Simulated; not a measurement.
# RbYS2, PBE: a self-consistent calculation at fixed positions

Program: an electronic-structure code (development build), plane waves with its own PAW datasets. The cell is a known structure type with other elements put in, then strained and with its atoms displaced. It was generated, and needn't be a real material.

## Input

Lengths are in Å, energies in eV and positions fractional. Keys for the starting density, mixing and convergence are left out.

```yaml
crystal:
  lattice:
    - [4.167495, 0.018443, 0.000835]
    - [-2.067776, 3.557991, -0.116592]
    - [-2.07692, 0.938357, 7.350409]
  atoms:
    - { symbol: Rb, position: [0.004543, 0.001989, 0.999006] }
    - { symbol: "Y", position: [0.503831, 0.497808, 0.500161] }
    - { symbol: S, position: [0.247179, 0.77238, 0.705606] }
    - { symbol: S, position: [0.760372, 0.22064, 0.300156] }
kpoints:
  mp_grid: { grid: [5, 5, 3], shift: [0.0, 0.5, 0.5] }
magnetization:
  spin_polarized: false
scf:
  occupations: { method: cold, width: 0.0144 }
  lower_state_search: "off"
hamiltonian:
  pseudopotentials: { kind: paw }
  xc: pbe
basis:
  ecutwfc: 420
```

## Result

- Free energy: -8927.5544 eV per cell, -2231.8886 eV per atom (its zero depends on the PAW datasets)
- Energy extrapolated to zero smearing: -8927.5544 eV per cell
- Valence electrons: 32
- k-points at the start of the run: 38
- Spin: not polarised

Electrons near each atom are the smooth valence density's integral over a sphere (radii in Å: Rb 1.40, Y 1.40, S 1.32). The spheres may overlap, only waves up to 11 Å⁻¹ are summed, and the values aren't ionic charges.

| Atom | Electrons |
|---|---|
| Rb 1 | 7.50 |
| Y 2 | 8.74 |
| S 3 | 5.36 |
| S 4 | 5.37 |

Long-wave Fourier components of the smooth valence density, as the integral over the cell of the density times exp(-iG·r), in electrons:

| h k l | d, Å | Re | Im |
|---|---|---|---|
| 0 0 1 | 7.378 | -4.84 | 0.12 |
| 0 0 2 | 3.689 | 5.59 | 0.27 |
| 0 1 0 | 3.553 | 0.07 | -0.12 |
| 1 0 0 | 3.546 | -0.78 | 0.00 |
| 1 -1 -1 | 3.518 | -0.41 | 0.09 |
| 1 0 -1 | 3.466 | 4.43 | -0.28 |
| 1 -1 0 | 3.443 | 4.34 | -0.01 |
| 0 1 1 | 3.328 | 4.25 | 0.02 |
| 0 1 -1 | 3.088 | 14.8 | 0.21 |
| 1 0 1 | 2.980 | 14.4 | -0.44 |
| 1 -1 -2 | 2.963 | 14.1 | -0.34 |
| 1 0 -2 | 2.844 | 1.54 | -0.02 |
| 1 -1 1 | 2.832 | 1.30 | 0.00 |
| 0 1 2 | 2.691 | 0.81 | -0.08 |

This state isn't known to be the ground state.
